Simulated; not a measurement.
# PdIrF6, a composed functional: a self-consistent calculation at fixed positions

Program: an electronic-structure code (development build), plane waves with its own PAW datasets. The cell is a known structure type with other elements put in, then strained and with its atoms displaced. It was generated, and needn't be a real material.

## Input

Lengths are in Å, energies in eV and positions fractional. Keys for the starting density, mixing and convergence are left out.

```yaml
crystal:
  lattice:
    - [5.07723, -0.134857, 0.036313]
    - [-2.655404, 4.174487, 0.02119]
    - [0.112255, -2.695001, 4.713754]
  atoms:
    - { symbol: Pd, position: [0.98886, 0.924165, 0.958686] }
    - { symbol: Ir, position: [0.510617, 0.00813, 0.52623] }
    - { symbol: F, position: [0.28938, 0.150244, 0.729738] }
    - { symbol: F, position: [0.54573, 0.856165, 0.730929] }
    - { symbol: F, position: [0.873213, 0.439012, 0.759972] }
    - { symbol: F, position: [0.650241, 0.721282, 0.204492] }
    - { symbol: F, position: [0.444604, 0.141247, 0.238356] }
    - { symbol: F, position: [0.054443, 0.487685, 0.246827] }
kpoints:
  mp_grid: { grid: [3, 3, 2], shift: [0, 0, 0] }
magnetization:
  spin_polarized: false
scf:
  occupations: { method: fermi_dirac }
hamiltonian:
  pseudopotentials: { kind: paw }
  xc:
    exchange: pbe
    correlation: pbe
    exx: { coeff: 0.236, omega: 0.269 }
basis:
  ecutwfc: 420
```

## Result

The hybrid ran on the mesh above. Its free energy and density were then corrected to a 5×5×4 mesh, by adding the change that a PBE run showed between the two meshes.

- Free energy: -23750.3872 eV per cell, -2968.7984 eV per atom (its zero depends on the PAW datasets)
- Valence electrons: 77
- k-points at the start of the run: 10
- Spin: not polarised

Electrons near each atom are the smooth valence density's integral over a sphere (radii in Å: Pd 1.40, Ir 1.40, F 0.96). The spheres may overlap, only waves up to 11 Å⁻¹ are summed, and the values aren't ionic charges.

| Atom | Electrons |
|---|---|
| Pd 1 | 17.14 |
| Ir 2 | 17.73 |
| F 3 | 6.88 |
| F 4 | 7.01 |
| F 5 | 6.97 |
| F 6 | 6.69 |
| F 7 | 6.72 |
| F 8 | 6.67 |

Long-wave Fourier components of the smooth valence density, as its integral over the cell times exp(-iG·r), in electrons:

| h k l | d, Å | Re | Im |
|---|---|---|---|
| 0 0 1 | 4.739 | 2.49 | 5.76 |
| 1 -1 0 | 4.221 | -5.63 | -7.50 |
| 1 0 0 | 4.062 | -5.10 | 2.76 |
| 0 1 -1 | 3.921 | -2.85 | -2.10 |
| 1 -1 1 | 3.761 | 25.8 | -5.39 |
| 1 0 -1 | 3.588 | 23.2 | 0.23 |
| 0 1 0 | 3.583 | 21.0 | 3.83 |
| 1 -1 -1 | 2.767 | 17.4 | -3.87 |
| 1 0 1 | 2.747 | 18.9 | 3.44 |
| 0 1 -2 | 2.661 | 17.8 | 5.83 |
| 2 -1 0 | 2.535 | 3.88 | -4.89 |
| 1 -2 1 | 2.464 | 0.33 | -4.93 |
| 1 -1 2 | 2.395 | 8.27 | 2.83 |
| 0 0 2 | 2.369 | -11.7 | -2.95 |

This state isn't known to be the ground state.
